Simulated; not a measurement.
# LaNb, a composed functional: a self-consistent calculation at fixed positions

Program: an electronic-structure code (development build), plane waves with its own PAW datasets. The cell is a known structure type with other elements put in, at an estimated volume. It was generated, and needn't be a real material.

## Input

Lengths are in Å, energies in eV and positions fractional. Keys for the starting density, mixing and convergence are left out.

```yaml
crystal:
  lattice:
    - [3.587677, 0.0, 0.0]
    - [0.0, 3.587677, 0.0]
    - [0.0, 0.0, 3.745243]
  atoms:
    - { symbol: La, position: [0.0, 0.0, 0.0] }
    - { symbol: Nb, position: [0.5, 0.5, 0.5] }
kpoints:
  mp_grid: { grid: [4, 4, 3], shift: [0, 0, 0] }
magnetization:
  spin_polarized: false
scf:
  occupations: { method: fermi_dirac, width: 0.0177 }
hamiltonian:
  pseudopotentials: { kind: paw }
  xc: { exchange: pbe, correlation: pbe, exx: { coeff: 0.406 } }
basis:
  ecutwfc: 420
```

## Result

The hybrid ran on the mesh above. Its free energy and density were then corrected to a 5×5×5 mesh, by adding the change that a PBE run showed between the two meshes.

- Free energy: -10808.3642 eV per cell, -5404.1821 eV per atom (its zero depends on the PAW datasets)
- Valence electrons: 24
- k-points at the start of the run: 12
- Spin: not polarised

Electrons near each atom are the smooth valence density's integral over a sphere (radii in Å: La 1.40, Nb 1.40). The spheres may overlap, only waves up to 11 Å⁻¹ are summed, and the values aren't ionic charges.

| Atom | Electrons |
|---|---|
| La 1 | 8.45 |
| Nb 2 | 11.22 |

Long-wave Fourier components of the smooth valence density, as its integral over the cell times exp(-iG·r), in electrons:

| h k l | d, Å | Re | Im |
|---|---|---|---|
| 0 0 1 | 3.745 | -2.77 | 0.00 |
| 0 1 0 | 3.588 | -2.80 | 0.00 |
| 1 0 0 | 3.588 | -2.80 | 0.00 |
| 0 1 1 | 2.591 | 8.50 | 0.00 |
| 0 1 -1 | 2.591 | 8.50 | 0.00 |
| 1 0 1 | 2.591 | 8.50 | 0.00 |
| 1 0 -1 | 2.591 | 8.50 | 0.00 |
| 1 1 0 | 2.537 | 8.18 | 0.00 |
| 1 -1 0 | 2.537 | 8.18 | 0.00 |
| 1 1 1 | 2.100 | -2.33 | 0.00 |
| 1 1 -1 | 2.100 | -2.33 | 0.00 |
| 1 -1 1 | 2.100 | -2.33 | 0.00 |
| 1 -1 -1 | 2.100 | -2.33 | 0.00 |
| 0 0 2 | 1.873 | 4.19 | 0.00 |

A later search on this cell and these settings reached a state 24 meV per atom lower, so the state above isn't the ground state.
